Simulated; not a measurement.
# AlCu2Mn, r2SCAN: a self-consistent calculation at fixed positions

Program: an electronic-structure code (development build), plane waves with its own PAW datasets. The cell is strained, with displaced atoms. It was generated, and needn't be a real material.

## Input

Lengths are in Å, energies in eV and positions fractional. Keys for the starting density, mixing and convergence are left out.

```yaml
crystal:
  lattice:
    - [-0.02148, 2.902853, 2.947191]
    - [2.892858, -0.023547, 2.949257]
    - [2.847125, 2.859185, 0.022187]
  atoms:
    - { symbol: Al, position: [0.056525, 0.952049, 0.934] }
    - { symbol: Cu, position: [0.221264, 0.254373, 0.287587] }
    - { symbol: Cu, position: [0.784327, 0.62874, 0.812963] }
    - { symbol: Mn, position: [0.487927, 0.515204, 0.522815] }
kpoints:
  mp_grid: { grid: [5, 5, 5], shift: [0.0, 0.5, 0.5] }
magnetization:
  spin_polarized: false
scf:
  occupations: { method: fermi_dirac, width: 0.079 }
  lower_state_search: "off"
hamiltonian:
  pseudopotentials: { kind: paw }
  xc: r2scan
basis:
  ecutwfc: 500
```

## Result

- Free energy: -17704.9514 eV per cell, -4426.2379 eV per atom (its zero depends on the PAW datasets)
- Energy extrapolated to zero smearing: -17704.8967 eV per cell
- Valence electrons: 56
- k-points at the start of the run: 63
- Spin: not polarised

Electrons near each atom are the smooth valence density's integral over a sphere (radii in Å: Al 1.40, Cu 1.40, Mn 1.40). The spheres may overlap, only waves up to 11 Å⁻¹ are summed, and the values aren't ionic charges.

| Atom | Electrons |
|---|---|
| Al 1 | 2.62 |
| Cu 2 | 19.07 |
| Cu 3 | 19.08 |
| Mn 4 | 14.78 |

Long-wave Fourier components of the smooth valence density, as its integral over the cell times exp(-iG·r), in electrons:

| h k l | d, Å | Re | Im |
|---|---|---|---|
| 0 1 0 | 3.380 | -21.4 | -2.90 |
| 1 0 0 | 3.377 | -4.35 | -1.29 |
| 1 1 1 | 3.343 | -6.67 | 2.28 |
| 0 0 1 | 3.309 | -7.98 | 1.19 |
| 1 1 0 | 2.937 | -15.8 | -10.0 |
| 1 0 1 | 2.892 | -15.4 | 8.42 |
| 0 1 1 | 2.880 | -17.0 | -3.53 |
| 2 1 1 | 2.068 | 30.8 | -0.29 |
| 1 2 1 | 2.065 | 25.9 | 5.85 |
| 1 -1 0 | 2.065 | 25.3 | -5.82 |
| 0 1 -1 | 2.054 | 23.4 | 13.4 |
| 1 0 -1 | 2.048 | 29.2 | 8.50 |
| 1 1 2 | 2.017 | 28.9 | -8.72 |
| 1 2 0 | 1.770 | 1.87 | 8.20 |

This state isn't known to be the ground state.
